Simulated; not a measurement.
# Mg16O16, PBEsol +U: a self-consistent calculation at fixed positions

Program: an electronic-structure code (development build), plane waves with its own PAW datasets. The cell is a crystal's, with a point defect. It was generated, and needn't be a real material.

## Input

Lengths are in Å, energies in eV and positions fractional. Keys for the starting density, mixing and convergence are left out.

```yaml
crystal:
  lattice:
    - [-4.21482247, 4.21482247, 4.21482247]
    - [4.21482247, -4.21482247, 4.21482247]
    - [4.21482247, 4.21482247, -4.21482247]
  atoms:
    - { symbol: Mg, position: [0.988761765, 0.988761765, 0.0] }
    - { symbol: Mg, position: [0.988761765, 0.25, 0.738761765] }
    - { symbol: Mg, position: [0.0, 0.5, 0.5] }
    - { symbol: Mg, position: [0.0, 0.75, 0.25] }
    - { symbol: Mg, position: [0.25, 0.988761765, 0.738761765] }
    - { symbol: Mg, position: [0.25, 0.25, 0.5] }
    - { symbol: Mg, position: [0.25, 0.511238235, 0.261238235] }
    - { symbol: Mg, position: [0.25, 0.75, 0.0] }
    - { symbol: Mg, position: [0.5, 0.0, 0.5] }
    - { symbol: Mg, position: [0.511238235, 0.25, 0.261238235] }
    - { symbol: Mg, position: [0.511238235, 0.511238235, 0.0] }
    - { symbol: Mg, position: [0.5, 0.75, 0.75] }
    - { symbol: Mg, position: [0.75, 0.0, 0.25] }
    - { symbol: Mg, position: [0.75, 0.25, 0.0] }
    - { symbol: Mg, position: [0.75, 0.5, 0.75] }
    - { symbol: Mg, position: [0.75, 0.75, 0.5] }
    - { symbol: O, position: [0.5, 0.5, 0.5] }
    - { symbol: O, position: [0.5, 0.75, 0.25] }
    - { symbol: O, position: [0.5, 0.0, 0.0] }
    - { symbol: O, position: [0.5, 0.25, 0.75] }
    - { symbol: O, position: [0.75, 0.5, 0.25] }
    - { symbol: O, position: [0.75, 0.75, 0.0] }
    - { symbol: O, position: [0.75, 0.0, 0.75] }
    - { symbol: O, position: [0.75, 0.25, 0.5] }
    - { symbol: O, position: [0.0, 0.5, 0.0] }
    - { symbol: O, position: [0.0, 0.75, 0.75] }
    - { symbol: O, position: [0.0, 0.0, 0.5] }
    - { symbol: O, position: [0.0, 0.25, 0.25] }
    - { symbol: O, position: [0.25, 0.5, 0.75] }
    - { symbol: O, position: [0.25, 0.75, 0.5] }
    - { symbol: O, position: [0.25, 0.0, 0.25] }
    - { symbol: O, position: [0.25, 0.25, 0.0], spin: 1.0 }
kpoints:
  mp_grid: { grid: [3, 3, 3], shift: [0.0, 0.0, 0.0] }
magnetization:
  spin_polarized: true
scf:
  occupations: { method: fermi_dirac, width: 0.0121 }
hamiltonian:
  pseudopotentials: { kind: paw }
  xc: pbesol
  hubbard:
    projectors: all-electron-ortho-atomic
    sites: [{ species: O, l: p, u_eff: 7.66 }]
basis:
  ecutwfc: 420
total_charge: 1
```

## Result

- Free energy: -39595.3988 eV per cell, -1237.3562 eV per atom (its zero depends on the PAW datasets)
- Energy extrapolated to zero smearing: -39595.3988 eV per cell
- Valence electrons: 255
- k-points at the start of the run: 14 (the crystal's symmetry wasn't imposed)
- Spin: collinear

Electrons near each atom are the smooth valence density's integral over a sphere (radii in Å: Mg 1.40, O 0.95). The spheres may overlap, only waves up to 11 Å⁻¹ are summed, and the values aren't ionic charges. The spin moments are the program's own, from other spheres that don't overlap.

| Atom | Electrons | Spin moment, μB |
|---|---|---|
| Mg 1 | 9.65 | 0.00 |
| Mg 2 | 9.69 | 0.00 |
| Mg 3 | 9.66 | 0.00 |
| Mg 4 | 9.67 | 0.00 |
| Mg 5 | 9.69 | 0.00 |
| Mg 6 | 9.67 | 0.00 |
| Mg 7 | 9.69 | 0.00 |
| Mg 8 | 9.67 | 0.00 |
| Mg 9 | 9.66 | 0.00 |
| Mg 10 | 9.69 | 0.00 |
| Mg 11 | 9.65 | 0.00 |
| Mg 12 | 9.67 | 0.00 |
| Mg 13 | 9.67 | 0.00 |
| Mg 14 | 9.67 | 0.00 |
| Mg 15 | 9.67 | 0.00 |
| Mg 16 | 9.67 | 0.00 |
| O 17 | 5.85 | 0.00 |
| O 18 | 5.85 | 0.01 |
| O 19 | 5.85 | 0.00 |
| O 20 | 5.85 | 0.01 |
| O 21 | 5.85 | 0.01 |
| O 22 | 5.88 | 0.00 |
| O 23 | 5.85 | 0.01 |
| O 24 | 5.88 | 0.00 |
| O 25 | 5.85 | 0.00 |
| O 26 | 5.85 | 0.01 |
| O 27 | 5.85 | 0.00 |
| O 28 | 5.85 | 0.01 |
| O 29 | 5.85 | 0.01 |
| O 30 | 5.88 | 0.00 |
| O 31 | 5.85 | 0.01 |
| O 32 | 5.52 | 0.81 |

Long-wave Fourier components of the smooth valence density, as its integral over the cell times exp(-iG·r), in electrons:

| h k l | d, Å | Re | Im |
|---|---|---|---|
| 0 0 1 | 5.961 | -2.81 | 0.00 |
| 0 1 0 | 5.961 | 0.00 | 2.78 |
| 0 1 -1 | 5.961 | 0.00 | 2.78 |
| 1 0 0 | 5.961 | 0.00 | 2.78 |
| 1 0 -1 | 5.961 | 0.00 | 2.78 |
| 1 -1 0 | 5.961 | -2.81 | 0.00 |
| 1 1 -1 | 4.215 | 0.11 | 0.00 |
| 1 -1 1 | 4.215 | -0.30 | 0.00 |
| 1 -1 -1 | 4.215 | -0.30 | 0.00 |
| 0 1 1 | 3.441 | 0.00 | 2.35 |
| 0 1 -2 | 3.441 | 0.00 | 2.35 |
| 0 2 -1 | 3.441 | 2.24 | 0.00 |
| 1 0 1 | 3.441 | 0.00 | 2.35 |
| 1 0 -2 | 3.441 | 0.00 | 2.35 |

This state isn't known to be the ground state.
